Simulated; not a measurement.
# Sr2Se2O6, r2SCAN: a self-consistent calculation at fixed positions

Program: an electronic-structure code (development build), plane waves with its own PAW datasets. The cell matches entry 2213989 of the Crystallography Open Database, at 1.047 times its volume per atom.

## Input

Lengths are in Å, energies in eV and positions fractional. Keys for the starting density, mixing and convergence are left out.

```yaml
crystal:
  lattice:
    - [6.672388, 0.0, 0.0]
    - [0.0, 5.560052, 0.0]
    - [-1.354382, 0.0, 4.316812]
  atoms:
    - { symbol: Sr, position: [0.7016, 0.25, 0.3473] }
    - { symbol: Sr, position: [0.2984, 0.75, 0.6527] }
    - { symbol: Se, position: [0.1566, 0.25, 0.0639] }
    - { symbol: Se, position: [0.8434, 0.75, 0.9361] }
    - { symbol: O, position: [0.1081, 0.25, 0.6735] }
    - { symbol: O, position: [0.8919, 0.75, 0.3265] }
    - { symbol: O, position: [0.3287, 0.4855, 0.1743] }
    - { symbol: O, position: [0.6713, 0.9855, 0.8257] }
    - { symbol: O, position: [0.6713, 0.5145, 0.8257] }
    - { symbol: O, position: [0.3287, 0.0145, 0.1743] }
kpoints:
  mp_grid: { grid: [3, 3, 4], shift: [0.5, 0.5, 0.0] }
magnetization:
  spin_polarized: false
scf:
  occupations: { method: fermi_dirac }
  lower_state_search: "off"
hamiltonian:
  pseudopotentials: { kind: paw }
  xc: r2scan
basis:
  ecutwfc: 500
```

## Result

- Free energy: -21482.8494 eV per cell, -2148.2849 eV per atom (its zero depends on the PAW datasets)
- Energy extrapolated to zero smearing: -21482.8494 eV per cell
- Valence electrons: 88
- k-points at the start of the run: 14
- Spin: not polarised

Electrons near each atom are the smooth valence density's integral over a sphere (radii in Å: Sr 1.40, Se 1.40, O 0.95). The spheres may overlap, only waves up to 11 Å⁻¹ are summed, and the values aren't ionic charges.

| Atom | Electrons |
|---|---|
| Sr 1 | 7.96 |
| Sr 2 | 7.96 |
| Se 3 | 16.77 |
| Se 4 | 16.77 |
| O 5 | 5.77 |
| O 6 | 5.77 |
| O 7 | 5.77 |
| O 8 | 5.77 |
| O 9 | 5.77 |
| O 10 | 5.77 |

Long-wave Fourier components of the smooth valence density, as its integral over the cell times exp(-iG·r), in electrons:

| h k l | d, Å | Re | Im |
|---|---|---|---|
| 1 0 0 | 6.366 | 9.03 | 0.00 |
| 0 0 1 | 4.317 | 20.7 | 0.00 |
| 1 0 -1 | 4.205 | 15.6 | 0.00 |
| 1 1 0 | 4.188 | -17.0 | 0.00 |
| 1 -1 0 | 4.188 | 17.0 | 0.00 |
| 0 1 1 | 3.410 | -10.6 | 0.00 |
| 0 1 -1 | 3.410 | 10.6 | 0.00 |
| 1 1 -1 | 3.354 | -25.9 | 0.00 |
| 1 -1 -1 | 3.354 | 25.9 | 0.00 |
| 2 0 0 | 3.183 | -24.7 | 0.00 |
| 1 0 1 | 3.160 | -3.45 | 0.00 |
| 2 0 -1 | 3.032 | -17.7 | 0.00 |
| 0 2 0 | 2.780 | -20.4 | 0.00 |
| 2 1 0 | 2.763 | -30.4 | 0.00 |

This state isn't known to be the ground state.
